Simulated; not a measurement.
# Co4Ti, PBE: a self-consistent calculation at fixed positions

Program: an electronic-structure code (development build), plane waves with its own PAW datasets. The cell is a known structure type with other elements put in, at an estimated volume. It was generated, and needn't be a real material.

## Input

Lengths are in Å, energies in eV and positions fractional. Keys for the starting density, mixing and convergence are left out.

```yaml
crystal:
  lattice:
    - [0.0, 0.0, 3.565245]
    - [2.874874, -2.874874, 1.782622]
    - [2.874874, 2.874874, -1.782622]
  atoms:
    - { symbol: Co, position: [0.4, 0.8, 0.6] }
    - { symbol: Co, position: [0.2, 0.4, 0.8] }
    - { symbol: Co, position: [0.6, 0.2, 0.4] }
    - { symbol: Co, position: [0.8, 0.6, 0.2] }
    - { symbol: Ti, position: [0.0, 0.0, 0.0] }
kpoints:
  mp_grid: { grid: [6, 5, 5], shift: [0.0, 0.0, 0.0] }
magnetization:
  spin_polarized: false
scf:
  occupations: { method: fermi_dirac }
  lower_state_search: "off"
hamiltonian:
  pseudopotentials: { kind: paw }
  xc: pbe
basis:
  ecutwfc: 420
```

## Result

- Free energy: -23004.7049 eV per cell, -4600.9410 eV per atom (its zero depends on the PAW datasets)
- Energy extrapolated to zero smearing: -23004.5700 eV per cell
- Valence electrons: 80
- k-points at the start of the run: 76
- Spin: not polarised

Electrons near each atom are the smooth valence density's integral over a sphere (radii in Å: Co 1.39, Ti 1.40). The spheres may overlap, only waves up to 11 Å⁻¹ are summed, and the values aren't ionic charges.

| Atom | Electrons |
|---|---|
| Co 1 | 16.97 |
| Co 2 | 16.97 |
| Co 3 | 16.97 |
| Co 4 | 16.97 |
| Ti 5 | 11.40 |

Long-wave Fourier components of the smooth valence density, as its integral over the cell times exp(-iG·r), in electrons:

| h k l | d, Å | Re | Im |
|---|---|---|---|
| 0 0 1 | 4.066 | -5.34 | 0.00 |
| 0 1 0 | 4.066 | -5.34 | 0.00 |
| 1 0 -1 | 3.030 | -5.31 | 0.00 |
| 1 1 0 | 3.030 | -5.31 | 0.00 |
| 1 1 -1 | 3.030 | -5.31 | 0.00 |
| 1 0 0 | 3.030 | -5.31 | 0.00 |
| 0 1 1 | 2.875 | -5.32 | 0.00 |
| 0 1 -1 | 2.875 | -5.32 | 0.00 |
| 1 1 -2 | 2.086 | 44.5 | 0.00 |
| 1 2 -1 | 2.086 | -4.83 | 0.00 |
| 1 0 1 | 2.086 | 44.5 | 0.00 |
| 1 0 -2 | 2.086 | -4.83 | 0.00 |
| 1 1 1 | 2.086 | -4.83 | 0.00 |
| 1 2 0 | 2.086 | 44.5 | 0.00 |

This state isn't known to be the ground state.
